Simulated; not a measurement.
# Cr2O2Se4F2, r2SCAN: a self-consistent calculation at fixed positions

Program: an electronic-structure code (development build), plane waves with its own PAW datasets. The cell is a known structure type with other elements put in, then strained and with its atoms displaced. It was generated, and needn't be a real material.

## Input

Lengths are in Å, energies in eV and positions fractional. Keys for the starting density, mixing and convergence are left out.

```yaml
crystal:
  lattice:
    - [0.036462, 0.070122, 3.419664]
    - [0.206358, -7.331731, -0.150477]
    - [5.651135, -0.094751, 1.766611]
  atoms:
    - { symbol: Cr, position: [0.525166, 0.487331, 0.979786] }
    - { symbol: Cr, position: [0.973596, 0.007518, 0.000806] }
    - { symbol: O, position: [0.84465, 0.951771, 0.342759] }
    - { symbol: O, position: [0.164601, 0.056779, 0.662321] }
    - { symbol: Se, position: [0.559644, 0.793984, 0.916756] }
    - { symbol: Se, position: [0.466744, 0.206797, 0.07195] }
    - { symbol: F, position: [0.305504, 0.789688, 0.472026] }
    - { symbol: F, position: [0.766761, 0.220135, 0.510748] }
    - { symbol: Se, position: [0.866584, 0.529585, 0.268011] }
    - { symbol: Se, position: [0.100345, 0.453811, 0.746314] }
kpoints:
  mp_grid: { grid: [6, 3, 3], shift: [0.0, 0.0, 0.0] }
magnetization:
  spin_polarized: false
scf:
  occupations: { method: cold, width: 0.0588 }
  lower_state_search: "off"
hamiltonian:
  pseudopotentials: { kind: paw }
  xc: r2scan
basis:
  ecutwfc: 500
```

## Result

- Free energy: -31421.9605 eV per cell, -3142.1960 eV per atom (its zero depends on the PAW datasets)
- Energy extrapolated to zero smearing: -31421.9608 eV per cell
- Valence electrons: 118
- k-points at the start of the run: 28
- Spin: not polarised

Electrons near each atom are the smooth valence density's integral over a sphere (radii in Å: Cr 1.40, O 0.95, Se 1.40, F 0.96). The spheres may overlap, only waves up to 11 Å⁻¹ are summed, and the values aren't ionic charges.

| Atom | Electrons |
|---|---|
| Cr 1 | 14.77 |
| Cr 2 | 14.19 |
| O 3 | 5.30 |
| O 4 | 5.34 |
| Se 5 | 15.16 |
| Se 6 | 15.44 |
| F 7 | 6.54 |
| F 8 | 6.56 |
| Se 9 | 14.89 |
| Se 10 | 15.27 |

Long-wave Fourier components of the smooth valence density, as its integral over the cell times exp(-iG·r), in electrons:

| h k l | d, Å | Re | Im |
|---|---|---|---|
| 0 1 0 | 7.320 | -6.90 | -3.52 |
| 0 0 1 | 5.626 | 28.2 | 1.85 |
| 0 1 1 | 4.577 | -1.28 | -3.04 |
| 0 1 -1 | 4.353 | 1.04 | -0.64 |
| 0 2 0 | 3.660 | 18.3 | 3.27 |
| 1 0 1 | 3.290 | -4.65 | 3.69 |
| 1 0 0 | 3.249 | -1.51 | 6.93 |
| 0 2 1 | 3.143 | -3.30 | 0.36 |
| 1 -1 0 | 3.032 | 2.58 | 1.13 |
| 1 -1 1 | 3.029 | 3.29 | -0.30 |
| 0 2 -1 | 2.998 | 17.2 | 0.46 |
| 1 1 1 | 2.973 | 3.53 | 2.30 |
| 1 1 0 | 2.911 | 0.38 | -4.27 |
| 0 0 2 | 2.813 | 15.7 | 6.07 |

This state isn't known to be the ground state.
